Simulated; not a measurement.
# B4Tm2, r2SCAN: a self-consistent calculation at fixed positions

Program: an electronic-structure code (development build), plane waves with its own PAW datasets. The cell is strained, with displaced atoms. It was generated, and needn't be a real material.

## Input

Lengths are in Å, energies in eV and positions fractional. Keys for the starting density, mixing and convergence are left out.

```yaml
crystal:
  lattice:
    - [1.664346, 2.878408, -3.825024]
    - [-1.658398, 2.876297, 0.000996]
    - [1.655092, 2.875712, 3.818973]
  atoms:
    - { symbol: B, position: [0.435034, 0.285884, 0.925782] }
    - { symbol: B, position: [0.928878, 0.3442, 0.417441] }
    - { symbol: B, position: [0.085899, 0.659608, 0.56845] }
    - { symbol: B, position: [0.579969, 0.713691, 0.042489] }
    - { symbol: Tm, position: [0.00012, 0.013891, 0.017026] }
    - { symbol: Tm, position: [0.503357, 0.057771, 0.506926] }
kpoints:
  mp_grid: { grid: [4, 6, 4], shift: [0.5, 0.5, 0.0] }
magnetization:
  spin_polarized: false
scf:
  occupations: { method: fermi_dirac, width: 0.0288 }
  lower_state_search: standard
hamiltonian:
  pseudopotentials: { kind: paw }
  xc: r2scan
basis:
  ecutwfc: 500
```

## Result

- Free energy: -26472.1641 eV per cell, -4412.0274 eV per atom (its zero depends on the PAW datasets)
- Energy extrapolated to zero smearing: -26472.1252 eV per cell
- Valence electrons: 58
- k-points at the start of the run: 48
- Spin: not polarised

Electrons near each atom are the smooth valence density's integral over a sphere (radii in Å: B 1.15, Tm 1.40). The spheres may overlap, only waves up to 11 Å⁻¹ are summed, and the values aren't ionic charges.

| Atom | Electrons |
|---|---|
| B 1 | 3.02 |
| B 2 | 2.87 |
| B 3 | 2.91 |
| B 4 | 3.02 |
| Tm 5 | 21.06 |
| Tm 6 | 21.08 |

Long-wave Fourier components of the smooth valence density, as its integral over the cell times exp(-iG·r), in electrons:

| h k l | d, Å | Re | Im |
|---|---|---|---|
| 1 0 0 | 4.600 | -0.06 | 0.40 |
| 0 0 1 | 4.590 | 0.09 | -0.97 |
| 1 0 -1 | 3.822 | 28.0 | 3.25 |
| 0 1 1 | 3.046 | 1.75 | 3.28 |
| 1 1 0 | 3.045 | 0.11 | 4.62 |
| 1 1 1 | 2.877 | 26.6 | -9.46 |
| 1 0 1 | 2.875 | 27.2 | -2.75 |
| 0 1 0 | 2.874 | 27.7 | -6.81 |
| 2 0 -1 | 2.332 | -0.07 | 1.31 |
| 1 0 -2 | 2.327 | -0.36 | 2.12 |
| 2 0 0 | 2.300 | 28.1 | -0.76 |
| 2 1 0 | 2.299 | 26.8 | -6.50 |
| 1 -1 -1 | 2.299 | 26.4 | 7.26 |
| 0 1 2 | 2.298 | 25.6 | -9.33 |

This state isn't known to be the ground state.
